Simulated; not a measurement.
# ScSb, r2SCAN: a self-consistent calculation at fixed positions

Program: an electronic-structure code (development build), plane waves with its own PAW datasets. The cell is strained, with displaced atoms. It was generated, and needn't be a real material.

## Input

Lengths are in Å, energies in eV and positions fractional. Keys for the starting density, mixing and convergence are left out.

```yaml
crystal:
  lattice:
    - [0.078543, 2.678443, 2.928635]
    - [3.019752, -0.120528, 3.127707]
    - [2.870544, 2.728307, 0.028679]
  atoms:
    - { symbol: Sc, position: [0.555359, 0.484046, 0.435491] }
    - { symbol: Sb, position: [0.958258, 0.957262, 0.124511] }
kpoints:
  mp_grid: { grid: [6, 5, 6], shift: [0.0, 0.5, 0.0] }
magnetization:
  spin_polarized: false
scf:
  occupations: { method: fermi_dirac }
  lower_state_search: "off"
hamiltonian:
  pseudopotentials: { kind: paw }
  xc: r2scan
basis:
  ecutwfc: 500
```

## Result

- Free energy: -8640.7407 eV per cell, -4320.3703 eV per atom (its zero depends on the PAW datasets)
- Energy extrapolated to zero smearing: -8640.7396 eV per cell
- Valence electrons: 26
- k-points at the start of the run: 92
- Spin: not polarised

Electrons near each atom are the smooth valence density's integral over a sphere (radii in Å: Sc 1.40, Sb 1.40). The spheres may overlap, only waves up to 11 Å⁻¹ are summed, and the values aren't ionic charges.

| Atom | Electrons |
|---|---|
| Sc 1 | 9.70 |
| Sb 2 | 13.51 |

Long-wave Fourier components of the smooth valence density, as the integral over the cell of the density times exp(-iG·r), in electrons:

| h k l | d, Å | Re | Im |
|---|---|---|---|
| 0 1 0 | 3.511 | 2.70 | 1.99 |
| 1 1 1 | 3.319 | 2.68 | -3.51 |
| 0 0 1 | 3.288 | 0.60 | -9.56 |
| 1 0 0 | 3.215 | 2.88 | 4.75 |
| 1 1 0 | 3.003 | 13.9 | 2.98 |
| 0 1 1 | 2.899 | 12.9 | -1.31 |
| 1 0 1 | 2.760 | 13.0 | -3.78 |
| 1 2 1 | 2.170 | 10.7 | 1.24 |
| 0 1 -1 | 2.093 | 7.19 | 4.01 |
| 1 -1 0 | 2.021 | 9.51 | -1.83 |
| 1 0 -1 | 2.011 | 5.98 | 2.21 |
| 1 1 2 | 1.978 | 6.33 | -2.76 |
| 2 1 1 | 1.976 | 9.64 | -0.72 |
| 1 2 0 | 1.866 | -0.02 | 4.30 |

This state isn't known to be the ground state.
